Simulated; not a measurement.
# GeMn3, a composed functional: a self-consistent calculation at fixed positions

Program: an electronic-structure code (development build), plane waves with its own PAW datasets. The cell is strained, with displaced atoms. It was generated, and needn't be a real material.

## Input

Lengths are in Å, energies in eV and positions fractional. Keys for the starting density, mixing and convergence are left out.

```yaml
crystal:
  lattice:
    - [3.87188, -0.007469, -0.012323]
    - [-0.007469, 3.87261, 0.004528]
    - [-0.012323, 0.004528, 3.867636]
  atoms:
    - { symbol: Ge, position: [0.990675, 0.013584, 0.969785] }
    - { symbol: Mn, position: [0.988929, 0.48816, 0.503739], spin: 4.5 }
    - { symbol: Mn, position: [0.488757, 0.993093, 0.517355], spin: 4.5 }
    - { symbol: Mn, position: [0.482703, 0.492421, 0.018643], spin: 4.5 }
kpoints:
  mp_grid: { grid: [5, 5, 5], shift: [0, 0, 0] }
magnetization:
  spin_polarized: true
scf:
  occupations: { method: gaussian, width: 0.0242 }
hamiltonian:
  pseudopotentials: { kind: paw }
  xc: { exchange: pbe, correlation: pbe, exx: { coeff: 0.437 } }
basis:
  ecutwfc: 420
```

## Result

- Free energy: -15991.8668 eV per cell, -3997.9667 eV per atom (its zero depends on the PAW datasets)
- Energy extrapolated to zero smearing: -15991.8668 eV per cell
- Valence electrons: 59
- k-points at the start of the run: 63
- Spin: collinear
- Total spin moment of the cell: about 4.5 μB

Electrons near each atom are the smooth valence density's integral over a sphere (radii in Å: Ge 1.40, Mn 1.40). The spheres may overlap, only waves up to 11 Å⁻¹ are summed, and the values aren't ionic charges. The spin moments are the program's own, from other spheres that don't overlap.

| Atom | Electrons | Spin moment, μB |
|---|---|---|
| Ge 1 | 13.36 | -0.01 |
| Mn 2 | 14.34 | 4.28 |
| Mn 3 | 14.38 | -4.27 |
| Mn 4 | 14.31 | 4.33 |

Long-wave Fourier components of the smooth valence density, as the integral over the cell of the density times exp(-iG·r), in electrons:

| h k l | d, Å | Re | Im |
|---|---|---|---|
| 0 1 0 | 3.873 | -0.73 | -1.88 |
| 1 0 0 | 3.872 | -0.73 | -0.65 |
| 0 0 1 | 3.868 | -0.99 | 2.28 |
| 1 0 -1 | 2.745 | -0.47 | -2.57 |
| 1 -1 0 | 2.743 | -0.60 | 1.71 |
| 0 1 1 | 2.740 | -0.50 | 2.78 |
| 0 1 -1 | 2.733 | -0.64 | -4.62 |
| 1 1 0 | 2.733 | -0.45 | -1.23 |
| 1 0 1 | 2.728 | -0.80 | 1.53 |
| 1 -1 -1 | 2.244 | 32.8 | 2.40 |
| 1 1 -1 | 2.235 | 32.1 | 3.77 |
| 1 -1 1 | 2.231 | 32.3 | 1.21 |
| 1 1 1 | 2.229 | 32.6 | 2.65 |
| 0 2 0 | 1.936 | 28.6 | 1.19 |

This state isn't known to be the ground state.
